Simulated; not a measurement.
# Co5Tm, PBE: a self-consistent calculation at fixed positions

Program: an electronic-structure code (development build), plane waves with its own PAW datasets. The cell is a known structure type with other elements put in, at an estimated volume. It was generated, and needn't be a real material.

## Input

Lengths are in Å, energies in eV and positions fractional. Keys for the starting density, mixing and convergence are left out.

```yaml
crystal:
  lattice:
    - [4.913298, 0.0, 0.0]
    - [-2.456649, 4.255041, 0.0]
    - [0.0, 0.0, 4.032508]
  atoms:
    - { symbol: Co, position: [0.5, 0.0, 0.5] }
    - { symbol: Co, position: [0.5, 0.5, 0.5] }
    - { symbol: Co, position: [0.0, 0.5, 0.5] }
    - { symbol: Tm, position: [0.0, 0.0, 0.0] }
    - { symbol: Co, position: [0.3333, 0.6667, 0.0] }
    - { symbol: Co, position: [0.6666, 0.3333, 0.0] }
kpoints:
  mp_grid: { grid: [4, 4, 5], shift: [0.0, 0.0, 0.5] }
magnetization:
  spin_polarized: false
scf:
  occupations: { method: fermi_dirac }
  lower_state_search: "off"
hamiltonian:
  pseudopotentials: { kind: paw }
  xc: pbe
basis:
  ecutwfc: 420
```

## Result

- Free energy: -38541.5254 eV per cell, -6423.5876 eV per atom (its zero depends on the PAW datasets)
- Energy extrapolated to zero smearing: -38541.1105 eV per cell
- Valence electrons: 108
- k-points at the start of the run: 21
- Spin: not polarised

Electrons near each atom are the smooth valence density's integral over a sphere (radii in Å: Co 1.39, Tm 1.40). The spheres may overlap, only waves up to 11 Å⁻¹ are summed, and the values aren't ionic charges.

| Atom | Electrons |
|---|---|
| Co 1 | 16.87 |
| Co 2 | 16.87 |
| Co 3 | 16.87 |
| Tm 4 | 20.91 |
| Co 5 | 16.83 |
| Co 6 | 16.83 |

Long-wave Fourier components of the smooth valence density, as its integral over the cell times exp(-iG·r), in electrons:

| h k l | d, Å | Re | Im |
|---|---|---|---|
| 0 1 0 | 4.255 | -10.4 | 0.00 |
| 1 0 0 | 4.255 | -10.4 | 0.00 |
| 1 -1 0 | 4.255 | -10.4 | 0.00 |
| 0 0 1 | 4.032 | 3.98 | 0.00 |
| 0 1 1 | 2.927 | 15.5 | 0.00 |
| 0 1 -1 | 2.927 | 15.5 | 0.00 |
| 1 0 1 | 2.927 | 15.5 | 0.00 |
| 1 0 -1 | 2.927 | 15.5 | 0.00 |
| 1 -1 1 | 2.927 | 15.5 | 0.00 |
| 1 -1 -1 | 2.927 | 15.5 | 0.00 |
| 1 1 0 | 2.457 | 24.9 | 0.01 |
| 1 -2 0 | 2.457 | 24.9 | 0.01 |
| 2 -1 0 | 2.457 | 24.9 | 0.01 |
| 0 2 0 | 2.127 | 32.3 | 0.00 |

This state isn't known to be the ground state.
